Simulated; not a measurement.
# Pt4Bi8, r2SCAN: a self-consistent calculation at fixed positions

Program: an electronic-structure code (development build), plane waves with its own PAW datasets. The cell matches entry 9014032 of the Crystallography Open Database, at 0.993 times its volume per atom.

## Input

Lengths are in Å, energies in eV and positions fractional. Keys for the starting density, mixing and convergence are left out.

```yaml
crystal:
  lattice:
    - [6.68589398, 0.0, 0.0]
    - [0.0, 6.68589398, 0.0]
    - [0.0, 0.0, 6.68589398]
  atoms:
    - { symbol: Pt, position: [0.0, 0.0, 0.0] }
    - { symbol: Pt, position: [0.5, 0.0, 0.5] }
    - { symbol: Pt, position: [0.5, 0.5, 0.0] }
    - { symbol: Pt, position: [0.0, 0.5, 0.5] }
    - { symbol: Bi, position: [0.371, 0.371, 0.371] }
    - { symbol: Bi, position: [0.129, 0.629, 0.871] }
    - { symbol: Bi, position: [0.871, 0.129, 0.629] }
    - { symbol: Bi, position: [0.629, 0.871, 0.129] }
    - { symbol: Bi, position: [0.629, 0.629, 0.629] }
    - { symbol: Bi, position: [0.871, 0.371, 0.129] }
    - { symbol: Bi, position: [0.129, 0.871, 0.371] }
    - { symbol: Bi, position: [0.371, 0.129, 0.871] }
kpoints:
  mp_grid: { grid: [3, 3, 3], shift: [0.5, 0.5, 0.5] }
magnetization:
  spin_polarized: false
scf:
  occupations: { method: gaussian, width: 0.1483 }
  lower_state_search: "off"
hamiltonian:
  pseudopotentials: { kind: paw }
  xc: r2scan
basis:
  ecutwfc: 500
```

## Result

- Free energy: -149438.8716 eV per cell, -12453.2393 eV per atom (its zero depends on the PAW datasets)
- Energy extrapolated to zero smearing: -149438.8490 eV per cell
- Valence electrons: 192
- k-points at the start of the run: 4
- Spin: not polarised

Electrons near each atom are the smooth valence density's integral over a sphere (radii in Å: Pt 1.40, Bi 1.40). The spheres may overlap, only waves up to 11 Å⁻¹ are summed, and the values aren't ionic charges.

| Atom | Electrons |
|---|---|
| Pt 1 | 17.11 |
| Pt 2 | 17.11 |
| Pt 3 | 17.11 |
| Pt 4 | 17.11 |
| Bi 5 | 12.91 |
| Bi 6 | 12.91 |
| Bi 7 | 12.91 |
| Bi 8 | 12.91 |
| Bi 9 | 12.91 |
| Bi 10 | 12.91 |
| Bi 11 | 12.91 |
| Bi 12 | 12.91 |

Long-wave Fourier components of the smooth valence density, as its integral over the cell times exp(-iG·r), in electrons:

| h k l | d, Å | Re | Im |
|---|---|---|---|
| 1 1 1 | 3.860 | 26.8 | 0.00 |
| 1 1 -1 | 3.860 | 26.8 | 0.00 |
| 1 -1 1 | 3.860 | 26.8 | 0.00 |
| 1 -1 -1 | 3.860 | 26.8 | 0.00 |
| 0 0 2 | 3.343 | 44.4 | 0.00 |
| 0 2 0 | 3.343 | 44.4 | 0.00 |
| 2 0 0 | 3.343 | 44.4 | 0.00 |
| 0 2 1 | 2.990 | 45.4 | 0.00 |
| 0 2 -1 | 2.990 | -45.4 | 0.00 |
| 1 0 2 | 2.990 | 45.4 | 0.00 |
| 1 0 -2 | 2.990 | -45.4 | 0.00 |
| 2 1 0 | 2.990 | 45.4 | 0.00 |
| 2 -1 0 | 2.990 | -45.4 | 0.00 |
| 1 1 2 | 2.729 | -28.2 | 0.00 |

This state isn't known to be the ground state.
